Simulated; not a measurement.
# Tb4Pd2Si6, r2SCAN: a self-consistent calculation at fixed positions

Program: an electronic-structure code (development build), plane waves with its own PAW datasets. The cell is a slab in vacuum. It was generated, and needn't be a real material.

## Input

Lengths are in Å, energies in eV and positions fractional. Keys for the starting density, mixing and convergence are left out.

```yaml
crystal:
  lattice:
    - [8.126313, 0.0, 0.0]
    - [-4.268491, 8.081024, 0.0]
    - [0.0, 0.0, 19.93373599]
  atoms:
    - { symbol: Tb, position: [0.518341, 0.519017, 0.42656971] }
    - { symbol: Tb, position: [0.013649, 0.523273, 0.42641279] }
    - { symbol: Tb, position: [0.575443, 0.156213, 0.51201932] }
    - { symbol: Pd, position: [0.38764, 0.765909, 0.48759797] }
    - { symbol: Pd, position: [0.773249, 0.545996, 0.54382099] }
    - { symbol: Si, position: [0.203016, 0.907286, 0.45684169] }
    - { symbol: Si, position: [0.44928, 0.418661, 0.57358721] }
    - { symbol: Si, position: [0.27159, 0.534403, 0.54277448] }
    - { symbol: Si, position: [0.968399, 0.423619, 0.57195761] }
    - { symbol: Si, position: [0.703271, 0.892635, 0.45611918] }
    - { symbol: Si, position: [0.880896, 0.784179, 0.4856901] }
    - { symbol: Tb, position: [0.083167, 0.1702, 0.51165073] }
kpoints:
  mp_grid: { grid: [3, 3, 1], shift: [0.0, 0.0, 0.0] }
magnetization:
  spin_polarized: false
scf:
  occupations: { method: fermi_dirac }
hamiltonian:
  pseudopotentials: { kind: paw }
  xc: r2scan
efield:
  axis: 3
  dipole_correction: true
basis:
  ecutwfc: 500
```

## Result

- Free energy: -57608.9582 eV per cell, -4800.7465 eV per atom (its zero depends on the PAW datasets)
- Energy extrapolated to zero smearing: -57608.5446 eV per cell
- Valence electrons: 136
- k-points at the start of the run: 5
- Spin: not polarised

Electrons near each atom are the smooth valence density's integral over a sphere (radii in Å: Tb 1.40, Pd 1.40, Si 1.40). The spheres may overlap, only waves up to 11 Å⁻¹ are summed, and the values aren't ionic charges.

| Atom | Electrons |
|---|---|
| Tb 1 | 16.76 |
| Tb 2 | 16.74 |
| Tb 3 | 16.67 |
| Pd 4 | 17.61 |
| Pd 5 | 17.54 |
| Si 6 | 3.21 |
| Si 7 | 3.35 |
| Si 8 | 3.84 |
| Si 9 | 3.34 |
| Si 10 | 3.43 |
| Si 11 | 3.68 |
| Tb 12 | 16.71 |

Long-wave Fourier components of the smooth valence density, as its integral over the cell times exp(-iG·r), in electrons:

| h k l | d, Å | Re | Im |
|---|---|---|---|
| 0 0 1 | 19.934 | -128 | -8.30 |
| 0 0 2 | 9.967 | 106 | 13.7 |
| 0 1 0 | 8.081 | -33.8 | 1.50 |
| 0 1 1 | 7.489 | 35.6 | 5.55 |
| 0 1 -1 | 7.489 | 22.1 | -7.57 |
| 1 -1 0 | 7.333 | -7.13 | -3.73 |
| 1 0 0 | 7.186 | -8.50 | 3.99 |
| 1 -1 1 | 6.883 | 10.9 | 4.36 |
| 1 -1 -1 | 6.883 | 3.43 | 1.97 |
| 1 0 1 | 6.760 | 4.71 | -2.25 |
| 1 0 -1 | 6.760 | 12.3 | -4.71 |
| 0 0 3 | 6.645 | -76.8 | -14.4 |
| 0 1 2 | 6.277 | -27.7 | -11.7 |
| 0 1 -2 | 6.277 | -3.60 | 10.8 |

This state isn't known to be the ground state.
